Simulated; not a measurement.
# Mg4Ni4Sn4, PBE with spin-orbit coupling: a self-consistent calculation at fixed positions

Program: an electronic-structure code (development build), plane waves with its own PAW datasets. The cell is a known structure type with other elements put in, at an estimated volume. It was generated, and needn't be a real material.

## Input

Lengths are in Å, energies in eV and positions fractional. Keys for the starting density, mixing and convergence are left out.

```yaml
crystal:
  lattice:
    - [6.808793, 0.0, 0.0]
    - [0.0, 4.282048, 0.0]
    - [0.0, 0.0, 7.301434]
  atoms:
    - { symbol: Mg, position: [0.00194, 0.25, 0.68763] }
    - { symbol: Mg, position: [0.49806, 0.75, 0.18763] }
    - { symbol: Mg, position: [0.50194, 0.25, 0.81237] }
    - { symbol: Mg, position: [0.99806, 0.75, 0.31237] }
    - { symbol: Ni, position: [0.34605, 0.25, 0.44589] }
    - { symbol: Ni, position: [0.15395, 0.75, 0.94589] }
    - { symbol: Ni, position: [0.84605, 0.25, 0.05411] }
    - { symbol: Ni, position: [0.65395, 0.75, 0.55411] }
    - { symbol: Sn, position: [0.21043, 0.25, 0.11862] }
    - { symbol: Sn, position: [0.28957, 0.75, 0.61862] }
    - { symbol: Sn, position: [0.71043, 0.25, 0.38138] }
    - { symbol: Sn, position: [0.78957, 0.75, 0.88138] }
kpoints:
  mp_grid: { grid: [3, 4, 3], shift: [0.0, 0.5, 0.0] }
magnetization:
  noncollinear: true
  spin_orbit: true
scf:
  occupations: { method: cold, width: 0.2738 }
hamiltonian:
  pseudopotentials: { kind: paw_fr }
  xc: pbe
basis:
  ecutwfc: 420
```

## Result

- Free energy: -55163.4676 eV per cell, -4596.9556 eV per atom (its zero depends on the PAW datasets)
- Energy extrapolated to zero smearing: -55163.4761 eV per cell
- Valence electrons: 168
- k-points at the start of the run: 8
- Spin: spinor wavefunctions, with every site's spin moment under 0.01 μB

Electrons near each atom are the smooth valence density's integral over a sphere (radii in Å: Mg 1.40, Ni 1.38, Sn 1.40). The spheres may overlap, only waves up to 11 Å⁻¹ are summed, and the values aren't ionic charges.

| Atom | Electrons |
|---|---|
| Mg 1 | 8.91 |
| Mg 2 | 8.91 |
| Mg 3 | 8.91 |
| Mg 4 | 8.91 |
| Ni 5 | 17.73 |
| Ni 6 | 17.73 |
| Ni 7 | 17.73 |
| Ni 8 | 17.73 |
| Sn 9 | 12.55 |
| Sn 10 | 12.55 |
| Sn 11 | 12.55 |
| Sn 12 | 12.55 |

Long-wave Fourier components of the smooth valence density, as its integral over the cell times exp(-iG·r), in electrons:

| h k l | d, Å | Re | Im |
|---|---|---|---|
| 1 0 1 | 4.980 | 29.7 | 0.00 |
| 1 0 -1 | 4.980 | 29.7 | 0.00 |
| 0 1 1 | 3.694 | -17.3 | 0.00 |
| 0 1 -1 | 3.694 | 17.3 | 0.00 |
| 0 0 2 | 3.651 | 27.4 | 0.00 |
| 2 0 0 | 3.404 | -22.6 | 0.00 |
| 1 1 1 | 3.247 | 19.3 | 0.00 |
| 1 1 -1 | 3.247 | 19.3 | 0.00 |
| 1 -1 1 | 3.247 | -19.3 | 0.00 |
| 1 -1 -1 | 3.247 | -19.3 | 0.00 |
| 1 0 2 | 3.217 | -4.48 | 0.00 |
| 1 0 -2 | 3.217 | 4.48 | 0.00 |
| 2 0 1 | 3.086 | 7.10 | 0.00 |
| 2 0 -1 | 3.086 | -7.10 | 0.00 |

This state isn't known to be the ground state.
